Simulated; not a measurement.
# BRu3, r2SCAN: a self-consistent calculation at fixed positions

Program: an electronic-structure code (development build), plane waves with its own PAW datasets. The system is an isolated atom, molecule or cluster in a periodic box.

## Input

Lengths are in Å, energies in eV and positions fractional. Keys for the starting density, mixing and convergence are left out.

```yaml
crystal:
  lattice:
    - [13.098672, 0.0, 0.0]
    - [0.0, 13.098672, 0.0]
    - [0.0, 0.0, 13.098672]
  atoms:
    - { symbol: B, position: [0.5, 0.5, 0.5] }
    - { symbol: Ru, position: [0.60134158, 0.558509649, 0.609536558] }
    - { symbol: Ru, position: [0.398698948, 0.558509649, 0.390463442] }
    - { symbol: Ru, position: [0.398698948, 0.558509649, 0.609536558] }
kpoints:
  mp_grid: { grid: [1, 1, 1], shift: [0.0, 0.0, 0.0] }
magnetization:
  spin_polarized: false
scf:
  occupations: { method: fermi_dirac }
  lower_state_search: "off"
hamiltonian:
  pseudopotentials: { kind: paw }
  xc: r2scan
basis:
  ecutwfc: 500
```

## Result

- Free energy: -17811.6827 eV per cell, -4452.9207 eV per atom (its zero depends on the PAW datasets)
- Energy extrapolated to zero smearing: -17811.3868 eV per cell
- Valence electrons: 51
- k-points at the start of the run: 1
- Spin: not polarised

Electrons near each atom are the smooth valence density's integral over a sphere (radii in Å: B 1.15, Ru 1.40). The spheres may overlap, only waves up to 11 Å⁻¹ are summed, and the values aren't ionic charges.

| Atom | Electrons |
|---|---|
| B 1 | 2.71 |
| Ru 2 | 14.83 |
| Ru 3 | 14.79 |
| Ru 4 | 14.82 |

Long-wave Fourier components of the smooth valence density, as its integral over the cell times exp(-iG·r), in electrons:

| h k l | d, Å | Re | Im |
|---|---|---|---|
| 0 0 1 | 13.099 | -39.0 | 9.83 |
| 0 1 0 | 13.099 | -46.3 | 16.6 |
| 1 0 0 | 13.099 | -40.5 | -9.18 |
| 0 1 1 | 9.262 | 32.0 | -21.4 |
| 0 1 -1 | 9.262 | 38.9 | -3.66 |
| 1 0 1 | 9.262 | 25.5 | -0.80 |
| 1 0 -1 | 9.262 | 36.7 | 14.7 |
| 1 1 0 | 9.262 | 40.0 | -4.75 |
| 1 -1 0 | 9.262 | 33.6 | 21.4 |
| 1 1 1 | 7.562 | -23.0 | 8.63 |
| 1 1 -1 | 7.562 | -38.5 | -1.56 |
| 1 -1 1 | 7.562 | -23.5 | -7.20 |
| 1 -1 -1 | 7.562 | -28.2 | -25.1 |
| 0 0 2 | 6.549 | 11.3 | -13.8 |

This state isn't known to be the ground state.
